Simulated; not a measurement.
# H4Ba2Ga4, r2SCAN: a self-consistent calculation at fixed positions

Program: an electronic-structure code (development build), plane waves with its own PAW datasets. The cell is strained, with displaced atoms. It was generated, and needn't be a real material.

## Input

Lengths are in Å, energies in eV and positions fractional. Keys for the starting density, mixing and convergence are left out.

```yaml
crystal:
  lattice:
    - [6.627709, 3.704019, 0.008914]
    - [-2.278457, 3.823913, 0.049994]
    - [-0.022221, 0.049622, 4.653866]
  atoms:
    - { symbol: H, position: [0.162167, 0.562843, 0.124964] }
    - { symbol: H, position: [0.647764, 0.984489, 0.083038] }
    - { symbol: H, position: [0.344632, 0.026864, 0.838862] }
    - { symbol: H, position: [0.85814, 0.481973, 0.858306] }
    - { symbol: Ba, position: [0.036995, 0.978173, 0.986127] }
    - { symbol: Ba, position: [0.497173, 0.492779, 0.008518] }
    - { symbol: Ga, position: [0.183888, 0.488949, 0.475389] }
    - { symbol: Ga, position: [0.654905, 0.016282, 0.443846] }
    - { symbol: Ga, position: [0.314489, 0.995634, 0.524128] }
    - { symbol: Ga, position: [0.829647, 0.451786, 0.54915] }
kpoints:
  mp_grid: { grid: [3, 4, 4], shift: [0.5, 0.0, 0.5] }
magnetization:
  spin_polarized: false
scf:
  occupations: { method: gaussian, width: 0.2302 }
  lower_state_search: "off"
hamiltonian:
  pseudopotentials: { kind: paw }
  xc: r2scan
basis:
  ecutwfc: 500
```

## Result

- Free energy: -27157.3820 eV per cell, -2715.7382 eV per atom (its zero depends on the PAW datasets)
- Energy extrapolated to zero smearing: -27157.3722 eV per cell
- Valence electrons: 76
- k-points at the start of the run: 24
- Spin: not polarised

Electrons near each atom are the smooth valence density's integral over a sphere (radii in Å: H 0.66, Ba 1.40, Ga 1.40). The spheres may overlap, only waves up to 11 Å⁻¹ are summed, and the values aren't ionic charges.

| Atom | Electrons |
|---|---|
| H 1 | 0.73 |
| H 2 | 0.69 |
| H 3 | 0.77 |
| H 4 | 0.76 |
| Ba 5 | 7.46 |
| Ba 6 | 7.44 |
| Ga 7 | 12.36 |
| Ga 8 | 12.23 |
| Ga 9 | 12.57 |
| Ga 10 | 12.39 |

Long-wave Fourier components of the smooth valence density, as its integral over the cell times exp(-iG·r), in electrons:

| h k l | d, Å | Re | Im |
|---|---|---|---|
| 1 0 0 | 7.590 | -1.11 | -3.67 |
| 0 0 1 | 4.653 | -28.1 | 0.05 |
| 0 1 0 | 4.449 | 0.47 | -4.05 |
| 1 0 1 | 3.972 | 0.64 | 3.87 |
| 1 0 -1 | 3.962 | 0.25 | -2.01 |
| 1 -1 0 | 3.885 | -14.2 | -1.05 |
| 2 0 0 | 3.795 | -15.0 | -3.03 |
| 1 1 0 | 3.792 | -7.38 | -1.54 |
| 0 1 1 | 3.253 | 0.53 | 2.11 |
| 0 1 -1 | 3.179 | -0.94 | 6.83 |
| 1 -1 -1 | 3.010 | 15.4 | -1.92 |
| 1 1 1 | 2.970 | 28.6 | 2.45 |
| 1 -1 1 | 2.955 | 32.1 | -1.91 |
| 2 0 1 | 2.945 | 16.5 | -1.14 |

This state isn't known to be the ground state.
